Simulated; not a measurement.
# Ca2IP, r2SCAN0: a self-consistent calculation at fixed positions

Program: an electronic-structure code (development build), plane waves with its own PAW datasets. The cell is strained, with displaced atoms. It was generated, and needn't be a real material.

## Input

Lengths are in Å, energies in eV and positions fractional. Keys for the starting density, mixing and convergence are left out.

```yaml
crystal:
  lattice:
    - [4.272365, 0.006058, 0.115069]
    - [-2.130936, 3.873278, -0.049471]
    - [-1.936956, 1.305054, 7.473167]
  atoms:
    - { symbol: Ca, position: [0.222468, 0.755762, 0.683389] }
    - { symbol: Ca, position: [0.782663, 0.242431, 0.316332] }
    - { symbol: I, position: [0.007608, 0.003059, 0.992947] }
    - { symbol: P, position: [0.508132, 0.527999, 0.498194] }
kpoints:
  mp_grid: { grid: [3, 3, 2], shift: [0, 0, 0] }
magnetization:
  spin_polarized: false
scf:
  occupations: { method: fermi_dirac }
hamiltonian:
  pseudopotentials: { kind: paw }
  xc: r2scan0
basis:
  ecutwfc: 500
```

## Result

The hybrid ran on the mesh above. Its free energy and density were then corrected to a 5×5×3 mesh, by adding the change that an r2SCAN run showed between the two meshes.

- Free energy: -11936.6206 eV per cell, -2984.1551 eV per atom (its zero depends on the PAW datasets)
- Valence electrons: 42
- k-points at the start of the run: 10
- Spin: not polarised

Electrons near each atom are the smooth valence density's integral over a sphere (radii in Å: Ca 1.40, I 1.40, P 1.39). The spheres may overlap, only waves up to 11 Å⁻¹ are summed, and the values aren't ionic charges.

| Atom | Electrons |
|---|---|
| Ca 1 | 8.38 |
| Ca 2 | 8.36 |
| I 3 | 15.15 |
| P 4 | 4.58 |

Long-wave Fourier components of the smooth valence density, as the integral over the cell of the density times exp(-iG·r), in electrons:

| h k l | d, Å | Re | Im |
|---|---|---|---|
| 0 0 1 | 7.520 | 3.80 | 0.63 |
| 0 1 0 | 3.818 | 9.79 | 0.31 |
| 0 0 2 | 3.760 | 6.10 | 1.12 |
| 1 0 0 | 3.722 | 11.5 | -0.47 |
| 0 1 1 | 3.671 | 2.60 | -0.24 |
| 1 -1 -1 | 3.658 | 11.4 | -1.24 |
| 1 -1 0 | 3.593 | 1.95 | 0.28 |
| 1 0 -1 | 3.502 | 1.77 | -1.01 |
| 1 0 1 | 3.191 | 22.4 | -0.27 |
| 0 1 -1 | 3.188 | 23.2 | -1.04 |
| 1 -1 -2 | 3.052 | 21.3 | -1.20 |
| 0 1 2 | 2.946 | 16.1 | 1.02 |
| 1 -1 1 | 2.942 | 14.9 | -0.23 |
| 1 0 -2 | 2.814 | 14.4 | -1.30 |

This state isn't known to be the ground state.
